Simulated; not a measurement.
# SrVO3, HSE06: a self-consistent calculation at fixed positions

Program: an electronic-structure code (development build), plane waves with its own PAW datasets. The cell is a known structure type with other elements put in, at an estimated volume. It was generated, and needn't be a real material.

## Input

Lengths are in Å, energies in eV and positions fractional. Keys for the starting density, mixing and convergence are left out.

```yaml
crystal:
  lattice:
    - [4.080886, 0.0, 0.0]
    - [0.0, 4.080886, 0.0]
    - [0.0, 0.0, 4.080886]
  atoms:
    - { symbol: Sr, position: [0.0, 0.0, 0.0] }
    - { symbol: V, position: [0.5, 0.5, 0.5], spin: 2.0 }
    - { symbol: O, position: [0.0, 0.0, 0.5] }
    - { symbol: O, position: [0.5, 0.0, 0.0] }
    - { symbol: O, position: [0.0, 0.5, 0.0] }
kpoints:
  mp_grid: { grid: [5, 5, 5], shift: [0, 0, 0] }
magnetization:
  spin_polarized: true
scf:
  occupations: { method: fermi_dirac }
hamiltonian:
  pseudopotentials: { kind: paw }
  xc: hse06
basis:
  ecutwfc: 420
```

## Result

- Free energy: -8151.9943 eV per cell, -1630.3989 eV per atom (its zero depends on the PAW datasets)
- Energy extrapolated to zero smearing: -8151.9816 eV per cell
- Valence electrons: 41
- k-points at the start of the run: 10
- Spin: collinear
- Total spin moment of the cell: about 1.0 μB

Electrons near each atom are the smooth valence density's integral over a sphere (radii in Å: Sr 1.40, V 1.40, O 0.95). The spheres may overlap, only waves up to 11 Å⁻¹ are summed, and the values aren't ionic charges. The spin moments are the program's own, from other spheres that don't overlap.

| Atom | Electrons | Spin moment, μB |
|---|---|---|
| Sr 1 | 9.30 | -0.26 |
| V 2 | 11.20 | 2.78 |
| O 3 | 5.63 | -0.56 |
| O 4 | 5.63 | -0.56 |
| O 5 | 5.63 | -0.56 |

Long-wave Fourier components of the smooth valence density, as its integral over the cell times exp(-iG·r), in electrons:

| h k l | d, Å | Re | Im |
|---|---|---|---|
| 0 0 1 | 4.081 | 1.88 | 0.00 |
| 0 1 0 | 4.081 | 1.88 | 0.00 |
| 1 0 0 | 4.081 | 1.88 | 0.00 |
| 0 1 1 | 2.886 | 8.07 | 0.00 |
| 0 1 -1 | 2.886 | 8.09 | 0.00 |
| 1 0 1 | 2.886 | 8.07 | 0.00 |
| 1 0 -1 | 2.886 | 8.09 | 0.00 |
| 1 1 0 | 2.886 | 8.07 | 0.00 |
| 1 -1 0 | 2.886 | 8.09 | 0.00 |
| 1 1 1 | 2.356 | -14.6 | 0.00 |
| 1 1 -1 | 2.356 | -14.6 | 0.00 |
| 1 -1 1 | 2.356 | -14.6 | 0.00 |
| 1 -1 -1 | 2.356 | -14.6 | 0.00 |
| 0 0 2 | 2.040 | 17.8 | 0.00 |

This state isn't known to be the ground state. A hybrid can settle in a wrong state on a partly filled d or f shell, so these values are doubtful.
